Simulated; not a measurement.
# Zr4Re8, PBE: a self-consistent calculation at fixed positions

Program: an electronic-structure code (development build), plane waves with its own PAW datasets. The cell is disordered. It was generated, and needn't be a real material.

## Input

Lengths are in Å, energies in eV and positions fractional. Keys for the starting density, mixing and convergence are left out.

```yaml
crystal:
  lattice:
    - [6.053126, 0.720903, 0.377683]
    - [0.741301, 6.835362, -0.207449]
    - [0.004087, -0.282413, 5.711946]
  atoms:
    - { symbol: Zr, position: [0.061655, 0.774504, 0.482183] }
    - { symbol: Zr, position: [0.506343, 0.802502, 0.251486] }
    - { symbol: Zr, position: [0.841158, 0.176661, 0.38345] }
    - { symbol: Zr, position: [0.381841, 0.387684, 0.371592] }
    - { symbol: Re, position: [0.594688, 0.335383, 0.863403] }
    - { symbol: Re, position: [0.468045, 0.673744, 0.687306] }
    - { symbol: Re, position: [0.625855, 0.979523, 0.658135] }
    - { symbol: Re, position: [0.08552, 0.301571, 0.059361] }
    - { symbol: Re, position: [0.196877, 0.105816, 0.656379] }
    - { symbol: Re, position: [0.210877, 0.624963, 0.029306] }
    - { symbol: Re, position: [0.857516, 0.900657, 0.009812] }
    - { symbol: Re, position: [0.934894, 0.468572, 0.689719] }
kpoints:
  mp_grid: { grid: [3, 3, 3], shift: [0.5, 0.5, 0.5] }
magnetization:
  spin_polarized: false
scf:
  occupations: { method: fermi_dirac }
  lower_state_search: "off"
hamiltonian:
  pseudopotentials: { kind: paw }
  xc: pbe
basis:
  ecutwfc: 420
```

## Result

- Free energy: -103670.6840 eV per cell, -8639.2237 eV per atom (its zero depends on the PAW datasets)
- Energy extrapolated to zero smearing: -103670.4408 eV per cell
- Valence electrons: 168
- k-points at the start of the run: 14
- Spin: not polarised

Electrons near each atom are the smooth valence density's integral over a sphere (radii in Å: Zr 1.40, Re 1.40). The spheres may overlap, only waves up to 11 Å⁻¹ are summed, and the values aren't ionic charges.

| Atom | Electrons |
|---|---|
| Zr 1 | 10.42 |
| Zr 2 | 10.17 |
| Zr 3 | 10.52 |
| Zr 4 | 10.29 |
| Re 5 | 13.58 |
| Re 6 | 13.95 |
| Re 7 | 14.02 |
| Re 8 | 13.73 |
| Re 9 | 13.75 |
| Re 10 | 14.00 |
| Re 11 | 13.66 |
| Re 12 | 13.71 |

Long-wave Fourier components of the smooth valence density, as its integral over the cell times exp(-iG·r), in electrons:

| h k l | d, Å | Re | Im |
|---|---|---|---|
| 0 1 0 | 6.677 | -3.43 | -0.11 |
| 1 0 0 | 5.938 | 3.32 | -4.00 |
| 0 0 1 | 5.684 | -2.06 | 21.9 |
| 1 1 0 | 5.044 | 4.52 | 6.82 |
| 0 1 -1 | 4.545 | -13.2 | 0.42 |
| 1 0 1 | 4.272 | 0.84 | -7.21 |
| 0 1 1 | 4.140 | -7.46 | -1.87 |
| 1 -1 0 | 4.007 | -2.45 | 25.7 |
| 1 0 -1 | 3.958 | 15.1 | 5.78 |
| 1 1 -1 | 3.785 | -9.43 | 17.5 |
| 1 1 1 | 3.761 | 11.8 | 5.66 |
| 1 -1 1 | 3.455 | 16.2 | 2.57 |
| 0 2 0 | 3.338 | -9.10 | 9.86 |
| 1 2 0 | 3.243 | -17.5 | 7.63 |

This state isn't known to be the ground state.
